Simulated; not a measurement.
# As4Sn2, a composed functional: a self-consistent calculation at fixed positions

Program: an electronic-structure code (development build), plane waves with its own PAW datasets. The cell is a known structure type with other elements put in, then strained and with its atoms displaced. It was generated, and needn't be a real material.

## Input

Lengths are in Å, energies in eV and positions fractional. Keys for the starting density, mixing and convergence are left out.

```yaml
crystal:
  lattice:
    - [2.483184, 4.061158, 0.015531]
    - [-2.308922, 3.960547, 0.025719]
    - [-0.012595, 0.029442, 5.894529]
  atoms:
    - { symbol: As, position: [0.300106, 0.347544, 0.283359] }
    - { symbol: As, position: [0.663572, 0.667597, 0.739866] }
    - { symbol: As, position: [0.988028, 0.990598, 0.003452] }
    - { symbol: As, position: [0.006848, 0.962956, 0.4961] }
    - { symbol: Sn, position: [0.331627, 0.343694, 0.758556] }
    - { symbol: Sn, position: [0.597715, 0.727654, 0.259088] }
kpoints:
  mp_grid: { grid: [4, 5, 3], shift: [0.5, 0.0, 0.5] }
magnetization:
  spin_polarized: false
scf:
  occupations: { method: fermi_dirac }
  lower_state_search: "off"
hamiltonian:
  pseudopotentials: { kind: paw }
  xc: { exchange: r2scan, correlation: pbe }
basis:
  ecutwfc: 500
```

## Result

- Free energy: -31528.8685 eV per cell, -5254.8114 eV per atom (its zero depends on the PAW datasets)
- Energy extrapolated to zero smearing: -31528.8189 eV per cell
- Valence electrons: 88
- k-points at the start of the run: 30
- Spin: not polarised

Electrons near each atom are the smooth valence density's integral over a sphere (radii in Å: As 1.40, Sn 1.40). The spheres may overlap, only waves up to 11 Å⁻¹ are summed, and the values aren't ionic charges.

| Atom | Electrons |
|---|---|
| As 1 | 14.19 |
| As 2 | 14.12 |
| As 3 | 13.93 |
| As 4 | 14.00 |
| Sn 5 | 12.26 |
| Sn 6 | 12.29 |

Long-wave Fourier components of the smooth valence density, as its integral over the cell times exp(-iG·r), in electrons:

| h k l | d, Å | Re | Im |
|---|---|---|---|
| 0 0 1 | 5.894 | -3.63 | -0.35 |
| 1 0 0 | 4.191 | 0.59 | -3.75 |
| 0 1 0 | 4.036 | 3.63 | 5.57 |
| 1 1 0 | 4.008 | 1.32 | 2.94 |
| 1 0 1 | 3.418 | -5.15 | 2.24 |
| 1 0 -1 | 3.413 | 7.62 | 2.00 |
| 0 1 1 | 3.344 | -0.06 | -4.91 |
| 1 1 1 | 3.330 | 3.91 | -0.29 |
| 0 1 -1 | 3.316 | 3.46 | 1.91 |
| 1 1 -1 | 3.299 | -0.36 | -1.50 |
| 0 0 2 | 2.947 | -14.9 | 4.60 |
| 1 0 2 | 2.412 | 36.7 | 0.94 |
| 1 0 -2 | 2.409 | 27.8 | 3.80 |
| 1 -1 0 | 2.394 | 44.0 | 5.75 |

This state isn't known to be the ground state.
